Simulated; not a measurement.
# Tl3, a composed functional: a self-consistent calculation at fixed positions

Program: an electronic-structure code (development build), plane waves with its own PAW datasets. The cell is a crystal's, with a point defect. It was generated, and needn't be a real material.

## Input

Lengths are in Å, energies in eV and positions fractional. Keys for the starting density, mixing and convergence are left out.

```yaml
crystal:
  lattice:
    - [4.857206, -0.066669, 0.003285]
    - [-0.066669, 4.854698, -0.08205]
    - [0.003285, -0.08205, 4.686016]
  atoms:
    - { symbol: Tl, position: [0.045746, 0.503299, 0.429408] }
    - { symbol: Tl, position: [0.511066, 0.00965, 0.577271] }
    - { symbol: Tl, position: [0.537631, 0.494309, 0.036423] }
kpoints:
  mp_grid: { grid: [2, 2, 2], shift: [0, 0, 0] }
magnetization:
  spin_polarized: false
scf:
  occupations: { method: fermi_dirac }
hamiltonian:
  pseudopotentials: { kind: paw }
  xc:
    exchange: pbe
    correlation: pbe
    exx: { coeff: 0.476, omega: 0.285 }
basis:
  ecutwfc: 420
```

## Result

The hybrid ran on the mesh above. Its free energy and density were then corrected to a 4×4×4 mesh, by adding the change that a PBE run showed between the two meshes.

- Free energy: -34351.8592 eV per cell, -11450.6197 eV per atom (its zero depends on the PAW datasets)
- Valence electrons: 39
- k-points at the start of the run: 8
- Spin: not polarised

Electrons near each atom are the smooth valence density's integral over a sphere (radii in Å: Tl 1.40). The spheres may overlap, only waves up to 11 Å⁻¹ are summed, and the values aren't ionic charges.

| Atom | Electrons |
|---|---|
| Tl 1 | 11.22 |
| Tl 2 | 11.20 |
| Tl 3 | 11.25 |

Long-wave Fourier components of the smooth valence density, as its integral over the cell times exp(-iG·r), in electrons:

| h k l | d, Å | Re | Im |
|---|---|---|---|
| 1 0 0 | 4.856 | -10.0 | 0.21 |
| 0 1 0 | 4.851 | -9.92 | -0.75 |
| 0 0 1 | 4.684 | -7.92 | -1.84 |
| 1 -1 0 | 3.480 | -7.94 | 0.03 |
| 0 1 -1 | 3.429 | -7.74 | -8.82 |
| 1 1 0 | 3.386 | -7.45 | 1.81 |
| 1 0 1 | 3.372 | -7.96 | -1.81 |
| 1 0 -1 | 3.370 | -6.39 | 8.35 |
| 0 1 1 | 3.313 | -6.96 | 8.52 |
| 1 -1 1 | 2.828 | 17.8 | -5.06 |
| 1 1 -1 | 2.775 | 16.9 | -1.92 |
| 1 -1 -1 | 2.760 | 16.6 | -1.49 |
| 1 1 1 | 2.714 | 16.7 | -5.27 |
| 2 0 0 | 2.428 | 14.4 | -6.01 |

This state isn't known to be the ground state.
